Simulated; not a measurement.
# ReAg2Cl6, r2SCAN: a self-consistent calculation at fixed positions

Program: an electronic-structure code (development build), plane waves with its own PAW datasets. The cell is strained, with displaced atoms. It was generated, and needn't be a real material.

## Input

Lengths are in Å, energies in eV and positions fractional. Keys for the starting density, mixing and convergence are left out.

```yaml
crystal:
  lattice:
    - [6.569995, 0.017052, -0.162249]
    - [-3.27023, 5.570628, 0.063448]
    - [-3.417732, 1.833875, 5.609911]
  atoms:
    - { symbol: Re, position: [0.503582, 0.479328, 0.512766] }
    - { symbol: Ag, position: [0.805193, 0.274396, 0.293933] }
    - { symbol: Ag, position: [0.246313, 0.793836, 0.78888] }
    - { symbol: Cl, position: [0.403654, 0.287508, 0.248878] }
    - { symbol: Cl, position: [0.745019, 0.885741, 0.225311] }
    - { symbol: Cl, position: [0.142385, 0.66004, 0.266168] }
    - { symbol: Cl, position: [0.588004, 0.700525, 0.746797] }
    - { symbol: Cl, position: [0.233258, 0.116026, 0.768832] }
    - { symbol: Cl, position: [0.899587, 0.388671, 0.786838] }
kpoints:
  mp_grid: { grid: [4, 4, 3], shift: [0.0, 0.0, 0.5] }
magnetization:
  spin_polarized: false
scf:
  occupations: { method: fermi_dirac }
  lower_state_search: "off"
hamiltonian:
  pseudopotentials: { kind: paw }
  xc: r2scan
basis:
  ecutwfc: 500
```

## Result

- Free energy: -32593.6209 eV per cell, -3621.5134 eV per atom (its zero depends on the PAW datasets)
- Energy extrapolated to zero smearing: -32593.4803 eV per cell
- Valence electrons: 95
- k-points at the start of the run: 26
- Spin: not polarised

Electrons near each atom are the smooth valence density's integral over a sphere (radii in Å: Re 1.40, Ag 1.40, Cl 1.28). The spheres may overlap, only waves up to 11 Å⁻¹ are summed, and the values aren't ionic charges.

| Atom | Electrons |
|---|---|
| Re 1 | 13.31 |
| Ag 2 | 17.97 |
| Ag 3 | 18.26 |
| Cl 4 | 6.27 |
| Cl 5 | 6.17 |
| Cl 6 | 6.25 |
| Cl 7 | 6.25 |
| Cl 8 | 6.45 |
| Cl 9 | 6.24 |

Long-wave Fourier components of the smooth valence density, as its integral over the cell times exp(-iG·r), in electrons:

| h k l | d, Å | Re | Im |
|---|---|---|---|
| 0 0 1 | 5.529 | -10.4 | 0.97 |
| 1 -1 -1 | 5.410 | -18.6 | -2.01 |
| 0 1 0 | 5.298 | -11.7 | -0.93 |
| 1 0 0 | 5.292 | -6.82 | -1.91 |
| 1 0 -1 | 4.784 | -16.6 | -2.52 |
| 0 1 1 | 4.616 | -11.7 | 12.1 |
| 1 -1 0 | 4.583 | -14.7 | -3.08 |
| 1 -1 -2 | 3.407 | 25.9 | 17.3 |
| 0 1 -1 | 3.338 | 32.6 | 3.30 |
| 2 -1 -1 | 3.282 | 20.5 | 1.82 |
| 1 0 1 | 3.276 | 31.3 | -9.64 |
| 1 1 0 | 3.243 | 26.4 | -9.35 |
| 1 -2 -1 | 3.229 | 18.4 | 9.65 |
| 1 0 -2 | 2.923 | -12.0 | -3.37 |

This state isn't known to be the ground state.
